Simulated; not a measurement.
# CeIr2Si2, PBE: a self-consistent calculation at fixed positions

Program: an electronic-structure code (development build), plane waves with its own PAW datasets. The cell is strained, with displaced atoms. It was generated, and needn't be a real material.

## Input

Lengths are in Å, energies in eV and positions fractional. Keys for the starting density, mixing and convergence are left out.

```yaml
crystal:
  lattice:
    - [0.063641, 4.154716, 0.024695]
    - [4.208256, 0.063641, 0.024391]
    - [2.105612, 2.078463, -5.197289]
  atoms:
    - { symbol: Ce, position: [0.993126, 0.019291, 0.997963] }
    - { symbol: Ir, position: [0.756949, 0.236333, 0.504501] }
    - { symbol: Ir, position: [0.246331, 0.756027, 0.506527] }
    - { symbol: Si, position: [0.382386, 0.36314, 0.248099] }
    - { symbol: Si, position: [0.632984, 0.641726, 0.745462] }
kpoints:
  mp_grid: { grid: [5, 5, 4], shift: [0.0, 0.5, 0.5] }
magnetization:
  spin_polarized: false
scf:
  occupations: { method: gaussian, width: 0.2632 }
  lower_state_search: "off"
hamiltonian:
  pseudopotentials: { kind: paw }
  xc: pbe
basis:
  ecutwfc: 420
```

## Result

- Free energy: -31722.7252 eV per cell, -6344.5450 eV per atom (its zero depends on the PAW datasets)
- Energy extrapolated to zero smearing: -31722.6175 eV per cell
- Valence electrons: 54
- k-points at the start of the run: 50
- Spin: not polarised

Electrons near each atom are the smooth valence density's integral over a sphere (radii in Å: Ce 1.40, Ir 1.40, Si 1.40). The spheres may overlap, only waves up to 11 Å⁻¹ are summed, and the values aren't ionic charges.

| Atom | Electrons |
|---|---|
| Ce 1 | 9.29 |
| Ir 2 | 16.10 |
| Ir 3 | 16.10 |
| Si 4 | 3.70 |
| Si 5 | 3.84 |

Long-wave Fourier components of the smooth valence density, as its integral over the cell times exp(-iG·r), in electrons:

| h k l | d, Å | Re | Im |
|---|---|---|---|
| 0 0 1 | 5.221 | -19.8 | 1.09 |
| 0 1 0 | 3.917 | 5.66 | -0.74 |
| 0 1 1 | 3.887 | 1.95 | -0.72 |
| 1 0 0 | 3.874 | 4.70 | 0.41 |
| 1 0 1 | 3.844 | 3.21 | 0.48 |
| 1 1 1 | 3.001 | -13.3 | 0.02 |
| 1 -1 0 | 2.912 | -13.1 | 1.30 |
| 0 1 -1 | 2.697 | 3.85 | -0.61 |
| 1 0 -1 | 2.683 | 4.00 | 0.02 |
| 0 1 2 | 2.667 | 5.84 | -0.39 |
| 1 0 2 | 2.653 | 4.91 | 0.22 |
| 1 1 0 | 2.621 | 20.4 | -0.02 |
| 0 0 2 | 2.611 | 18.9 | -1.16 |
| 1 1 2 | 2.584 | 20.2 | -1.10 |

This state isn't known to be the ground state.
